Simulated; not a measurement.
# KCd4P3, RPBE: a self-consistent calculation at fixed positions

Program: an electronic-structure code (development build), plane waves with its own PAW datasets. The cell is a known structure type with other elements put in, at an estimated volume, with no exact symmetry. It was generated, and needn't be a real material.

## Input

Lengths are in Å, energies in eV and positions fractional. Keys for the starting density, mixing and convergence are left out.

```yaml
crystal:
  lattice:
    - [4.21325993, -0.02229335, 0.06508955]
    - [-2.12593715, 3.62870003, 0.02217539]
    - [-1.93673356, 1.38817288, 11.81584039]
  atoms:
    - { symbol: K, position: [0.546708, 0.536416, 0.498775] }
    - { symbol: Cd, position: [0.092607, 0.899142, 0.266421] }
    - { symbol: Cd, position: [0.899279, 0.130265, 0.729434] }
    - { symbol: Cd, position: [0.322257, 0.707412, 0.906069] }
    - { symbol: Cd, position: [0.723491, 0.310105, 0.096537] }
    - { symbol: P, position: [0.228114, 0.793422, 0.672674] }
    - { symbol: P, position: [0.780047, 0.252864, 0.300328] }
    - { symbol: P, position: [0.976669, 0.979835, 0.999029] }
kpoints:
  mp_grid: { grid: [5, 5, 2], shift: [0.5, 0.5, 0.0] }
magnetization:
  spin_polarized: false
scf:
  occupations: { method: gaussian, width: 0.056 }
  lower_state_search: "off"
hamiltonian:
  pseudopotentials: { kind: paw }
  xc: rpbe
basis:
  ecutwfc: 420
```

## Result

- Free energy: -36870.2386 eV per cell, -4608.7798 eV per atom (its zero depends on the PAW datasets)
- Energy extrapolated to zero smearing: -36870.2386 eV per cell
- Valence electrons: 104
- k-points at the start of the run: 26
- Spin: not polarised

Electrons near each atom are the smooth valence density's integral over a sphere (radii in Å: K 1.40, Cd 1.40, P 1.39). The spheres may overlap, only waves up to 11 Å⁻¹ are summed, and the values aren't ionic charges.

| Atom | Electrons |
|---|---|
| K 1 | 7.88 |
| Cd 2 | 18.98 |
| Cd 3 | 18.90 |
| Cd 4 | 18.76 |
| Cd 5 | 18.88 |
| P 6 | 4.61 |
| P 7 | 4.80 |
| P 8 | 4.58 |

Long-wave Fourier components of the smooth valence density, as its integral over the cell times exp(-iG·r), in electrons:

| h k l | d, Å | Re | Im |
|---|---|---|---|
| 0 0 1 | 11.822 | 20.0 | -0.65 |
| 0 0 2 | 5.911 | -15.8 | -1.92 |
| 0 0 3 | 3.941 | 5.73 | 1.87 |
| 1 -1 -1 | 3.634 | 15.3 | 4.23 |
| 1 0 0 | 3.618 | 13.3 | 4.02 |
| 1 -1 0 | 3.590 | -13.5 | 2.06 |
| 0 1 0 | 3.587 | 10.3 | 0.02 |
| 0 1 1 | 3.564 | -3.38 | -0.49 |
| 1 0 -1 | 3.520 | -6.01 | 2.50 |
| 1 0 1 | 3.402 | 0.63 | -2.98 |
| 1 -1 -2 | 3.368 | 6.21 | -2.35 |
| 0 1 -1 | 3.314 | -2.13 | -0.02 |
| 1 -1 1 | 3.266 | -56.7 | 0.02 |
| 0 1 2 | 3.261 | -53.6 | 5.22 |

This state isn't known to be the ground state.
